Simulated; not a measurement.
# Ir2, PBE: a self-consistent calculation at fixed positions

Program: an electronic-structure code (development build), plane waves with its own PAW datasets. The cell is a known structure type with other elements put in, then strained and with its atoms displaced. It was generated, and needn't be a real material.

## Input

Lengths are in Å, energies in eV and positions fractional. Keys for the starting density, mixing and convergence are left out.

```yaml
crystal:
  lattice:
    - [1.313721, 2.371708, -0.015089]
    - [-1.375331, 2.407278, 0.051254]
    - [-0.104817, 0.032989, 4.338587]
  atoms:
    - { symbol: Ir, position: [0.338239, 0.343823, 0.261114] }
    - { symbol: Ir, position: [0.654612, 0.696088, 0.776248] }
kpoints:
  mp_grid: { grid: [8, 7, 4], shift: [0.5, 0.0, 0.0] }
magnetization:
  spin_polarized: false
scf:
  occupations: { method: fermi_dirac }
  lower_state_search: "off"
hamiltonian:
  pseudopotentials: { kind: paw }
  xc: pbe
basis:
  ecutwfc: 420
```

## Result

- Free energy: -23870.3914 eV per cell, -11935.1957 eV per atom (its zero depends on the PAW datasets)
- Energy extrapolated to zero smearing: -23870.3648 eV per cell
- Valence electrons: 34
- k-points at the start of the run: 112
- Spin: not polarised

Electrons near each atom are the smooth valence density's integral over a sphere (radii in Å: Ir 1.40). The spheres may overlap, only waves up to 11 Å⁻¹ are summed, and the values aren't ionic charges.

| Atom | Electrons |
|---|---|
| Ir 1 | 16.29 |
| Ir 2 | 16.29 |

Long-wave Fourier components of the smooth valence density, as its integral over the cell times exp(-iG·r), in electrons:

| h k l | d, Å | Re | Im |
|---|---|---|---|
| 0 0 1 | 4.334 | 1.23 | -0.14 |
| 1 1 0 | 2.389 | -7.59 | 0.78 |
| 0 1 0 | 2.367 | -6.61 | 0.83 |
| 1 0 0 | 2.316 | -7.86 | -0.18 |
| 0 0 2 | 2.167 | -12.6 | 3.01 |
| 0 1 1 | 2.123 | -11.1 | 2.76 |
| 1 1 1 | 2.105 | 10.1 | -2.27 |
| 1 1 -1 | 2.080 | -10.7 | -0.15 |
| 1 0 -1 | 2.073 | 9.67 | 1.36 |
| 0 1 -1 | 2.035 | 10.2 | -0.08 |
| 1 0 1 | 2.014 | -9.83 | 0.94 |
| 0 1 2 | 1.640 | 2.47 | -0.93 |
| 1 1 2 | 1.617 | 3.94 | -1.38 |
| 1 0 -2 | 1.611 | 4.24 | 1.12 |

This state isn't known to be the ground state.
